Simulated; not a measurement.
# O4P4H2Li2, r2SCAN: a self-consistent calculation at fixed positions

Program: an electronic-structure code (development build), plane waves with its own PAW datasets. The cell is a known structure type with other elements put in, at an estimated volume. It was generated, and needn't be a real material.

## Input

Lengths are in Å, energies in eV and positions fractional. Keys for the starting density, mixing and convergence are left out.

```yaml
crystal:
  lattice:
    - [3.762052, 0.0, 0.0]
    - [1.090175, 5.445917, 0.0]
    - [0.496575, 1.864814, 8.19587]
  atoms:
    - { symbol: O, position: [0.89721, 0.81525, 0.71909] }
    - { symbol: O, position: [0.10279, 0.18475, 0.28091] }
    - { symbol: O, position: [0.59625, 0.27147, 0.64509] }
    - { symbol: O, position: [0.40375, 0.72853, 0.35491] }
    - { symbol: P, position: [0.7996, 0.06094, 0.75257] }
    - { symbol: P, position: [0.2004, 0.93906, 0.24743] }
    - { symbol: P, position: [0.9194, 0.10644, 0.93227] }
    - { symbol: P, position: [0.0806, 0.89356, 0.06773] }
    - { symbol: H, position: [0.860289, 0.321404, 0.94742] }
    - { symbol: H, position: [0.139711, 0.678596, 0.05258] }
    - { symbol: Li, position: [0.4499, 0.6788, 0.6228] }
    - { symbol: Li, position: [0.5501, 0.3212, 0.3772] }
kpoints:
  mp_grid: { grid: [5, 4, 3], shift: [0.5, 0.0, 0.5] }
magnetization:
  spin_polarized: false
scf:
  occupations: { method: fermi_dirac }
  lower_state_search: "off"
hamiltonian:
  pseudopotentials: { kind: paw }
  xc: r2scan
basis:
  ecutwfc: 500
```

## Result

- Free energy: -5737.3458 eV per cell, -478.1122 eV per atom (its zero depends on the PAW datasets)
- Energy extrapolated to zero smearing: -5737.2914 eV per cell
- Valence electrons: 52
- k-points at the start of the run: 31
- Spin: not polarised

Electrons near each atom are the smooth valence density's integral over a sphere (radii in Å: O 0.95, P 1.39, H 0.66, Li 1.40). The spheres may overlap, only waves up to 11 Å⁻¹ are summed, and the values aren't ionic charges.

| Atom | Electrons |
|---|---|
| O 1 | 5.98 |
| O 2 | 5.98 |
| O 3 | 6.00 |
| O 4 | 6.00 |
| P 5 | 9.21 |
| P 6 | 9.21 |
| P 7 | 7.16 |
| P 8 | 7.16 |
| H 9 | 0.95 |
| H 10 | 0.95 |
| Li 11 | 2.58 |
| Li 12 | 2.58 |

Long-wave Fourier components of the smooth valence density, as its integral over the cell times exp(-iG·r), in electrons:

| h k l | d, Å | Re | Im |
|---|---|---|---|
| 0 0 1 | 8.196 | -3.25 | 0.00 |
| 0 1 0 | 5.310 | 12.3 | 0.00 |
| 0 1 1 | 4.990 | 6.74 | 0.00 |
| 0 0 2 | 4.098 | -12.4 | 0.00 |
| 0 1 -1 | 4.064 | 4.95 | 0.00 |
| 1 0 0 | 3.688 | 3.28 | 0.00 |
| 0 1 2 | 3.661 | -4.78 | 0.00 |
| 1 0 1 | 3.382 | -3.71 | 0.00 |
| 1 0 -1 | 3.345 | 25.0 | 0.00 |
| 1 1 0 | 3.338 | 14.8 | 0.00 |
| 1 1 1 | 3.271 | -15.6 | 0.00 |
| 0 1 -2 | 2.944 | -4.72 | 0.00 |
| 1 1 -1 | 2.938 | 12.6 | 0.00 |
| 1 1 2 | 2.806 | 9.00 | 0.00 |

This state isn't known to be the ground state.
